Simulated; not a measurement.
# Nd2PdRhK2O6, a composed functional: a self-consistent calculation at fixed positions

Program: an electronic-structure code (development build), plane waves with its own PAW datasets. The cell is a crystal's, with a point defect. It was generated, and needn't be a real material.

## Input

Lengths are in Å, energies in eV and positions fractional. Keys for the starting density, mixing and convergence are left out.

```yaml
crystal:
  lattice:
    - [0.007764, 3.946366, 0.026865]
    - [6.64863, -1.960187, -0.155092]
    - [2.071208, -0.044752, -6.966187]
  atoms:
    - { symbol: Nd, position: [0.653212, 0.305639, 0.907843] }
    - { symbol: Nd, position: [0.359835, 0.721846, 0.052067] }
    - { symbol: Pd, position: [0.984717, 0.027655, 0.243759] }
    - { symbol: Rh, position: [0.020521, 0.013199, 0.753309] }
    - { symbol: K, position: [0.360254, 0.676144, 0.611939] }
    - { symbol: K, position: [0.640161, 0.302935, 0.443872] }
    - { symbol: O, position: [0.85066, 0.642095, 0.874787] }
    - { symbol: O, position: [0.136845, 0.339074, 0.111673] }
    - { symbol: O, position: [0.483521, 0.006766, 0.80501] }
    - { symbol: O, position: [0.576713, 0.023, 0.175486] }
    - { symbol: O, position: [0.126689, 0.297975, 0.677073] }
    - { symbol: O, position: [0.885174, 0.709226, 0.293133] }
kpoints:
  mp_grid: { grid: [5, 3, 3], shift: [0.5, 0.0, 0.0] }
magnetization:
  spin_polarized: false
scf:
  occupations: { method: fermi_dirac }
  lower_state_search: standard
hamiltonian:
  pseudopotentials: { kind: paw }
  xc: { exchange: r2scan, correlation: pbe }
basis:
  ecutwfc: 500
```

## Result

- Free energy: -34586.6064 eV per cell, -2882.2172 eV per atom (its zero depends on the PAW datasets)
- Energy extrapolated to zero smearing: -34586.3050 eV per cell
- Valence electrons: 117
- k-points at the start of the run: 23
- Spin: not polarised

Electrons near each atom are the smooth valence density's integral over a sphere (radii in Å: Nd 1.40, Pd 1.40, Rh 1.40, K 1.40, O 0.95). The spheres may overlap, only waves up to 11 Å⁻¹ are summed, and the values aren't ionic charges.

| Atom | Electrons |
|---|---|
| Nd 1 | 11.63 |
| Nd 2 | 11.52 |
| Pd 3 | 18.15 |
| Rh 4 | 16.90 |
| K 5 | 7.93 |
| K 6 | 7.93 |
| O 7 | 5.72 |
| O 8 | 5.70 |
| O 9 | 5.86 |
| O 10 | 5.94 |
| O 11 | 5.80 |
| O 12 | 5.62 |

Long-wave Fourier components of the smooth valence density, as its integral over the cell times exp(-iG·r), in electrons:

| h k l | d, Å | Re | Im |
|---|---|---|---|
| 0 0 1 | 6.920 | 17.5 | 4.24 |
| 0 1 0 | 6.336 | 20.7 | -5.26 |
| 0 1 1 | 5.602 | 5.76 | -0.97 |
| 0 1 -1 | 4.092 | -1.96 | 5.76 |
| 1 0 0 | 3.776 | 12.5 | 1.96 |
| 1 -1 0 | 3.759 | 7.57 | 3.65 |
| 0 1 2 | 3.523 | -28.4 | 0.06 |
| 0 0 2 | 3.460 | -22.9 | -2.10 |
| 1 -1 -1 | 3.457 | -11.0 | 3.16 |
| 1 0 1 | 3.429 | 2.36 | -3.67 |
| 0 2 1 | 3.285 | -0.77 | -0.06 |
| 1 0 -1 | 3.212 | -7.95 | 4.29 |
| 1 -1 1 | 3.168 | -1.78 | -1.24 |
| 0 2 0 | 3.168 | 1.24 | -6.53 |

This state isn't known to be the ground state.
